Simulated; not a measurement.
# BPd3Nd, a composed functional: a self-consistent calculation at fixed positions

Program: an electronic-structure code (development build), plane waves with its own PAW datasets. The cell matches entry 1511260 of the Crystallography Open Database, at 0.975 times its volume per atom.

## Input

Lengths are in Å, energies in eV and positions fractional. Keys for the starting density, mixing and convergence are left out.

```yaml
crystal:
  lattice:
    - [4.15220196, 0.0, 0.0]
    - [0.0, 4.15220196, 0.0]
    - [0.0, 0.0, 4.15220196]
  atoms:
    - { symbol: B, position: [0.5, 0.5, 0.5] }
    - { symbol: Pd, position: [0.0, 0.5, 0.5], spin: 1.0 }
    - { symbol: Pd, position: [0.5, 0.0, 0.5], spin: -1.0 }
    - { symbol: Pd, position: [0.5, 0.5, 0.0], spin: 1.0 }
    - { symbol: Nd, position: [0.0, 0.0, 0.0], spin: -3.0 }
kpoints:
  mp_grid: { grid: [3, 3, 3], shift: [0, 0, 0] }
magnetization:
  spin_polarized: true
scf:
  occupations: { method: fermi_dirac }
hamiltonian:
  pseudopotentials: { kind: paw }
  xc: { preset: r2scan0, exx: 0.268 }
basis:
  ecutwfc: 500
```

## Result

The hybrid ran on the mesh above. Its free energy and density were then corrected to a 4×4×4 mesh, by adding the change that an r2SCAN run showed between the two meshes.

- Free energy: -28456.2853 eV per cell, -5691.2571 eV per atom (its zero depends on the PAW datasets)
- Valence electrons: 71
- Spin: collinear
- Total spin moment of the cell: about -3.8 μB

Electrons near each atom are the smooth valence density's integral over a sphere (radii in Å: B 1.15, Pd 1.40, Nd 1.40). The spheres may overlap, only waves up to 11 Å⁻¹ are summed, and the values aren't ionic charges. The spin moments are the program's own, from other spheres that don't overlap.

| Atom | Electrons | Spin moment, μB |
|---|---|---|
| B 1 | 3.39 | -0.14 |
| Pd 2 | 17.79 | -0.14 |
| Pd 3 | 17.79 | -0.14 |
| Pd 4 | 17.80 | -0.14 |
| Nd 5 | 11.54 | -3.06 |

Long-wave Fourier components of the smooth valence density, as its integral over the cell times exp(-iG·r), in electrons:

| h k l | d, Å | Re | Im |
|---|---|---|---|
| 0 0 1 | 4.152 | -7.23 | 0.00 |
| 0 1 0 | 4.152 | -7.23 | 0.00 |
| 1 0 0 | 4.152 | -7.23 | 0.00 |
| 0 1 1 | 2.936 | -3.95 | 0.00 |
| 0 1 -1 | 2.936 | -3.95 | 0.00 |
| 1 0 1 | 2.936 | -3.95 | 0.00 |
| 1 0 -1 | 2.936 | -3.95 | 0.00 |
| 1 1 0 | 2.936 | -3.94 | 0.00 |
| 1 -1 0 | 2.936 | -3.95 | 0.00 |
| 1 1 1 | 2.397 | 32.0 | 0.00 |
| 1 1 -1 | 2.397 | 32.0 | 0.00 |
| 1 -1 1 | 2.397 | 32.0 | 0.00 |
| 1 -1 -1 | 2.397 | 32.0 | 0.00 |
| 0 0 2 | 2.076 | 27.4 | 0.00 |

This state isn't known to be the ground state. A hybrid can settle in a wrong state on a partly filled d or f shell, so these values are doubtful.
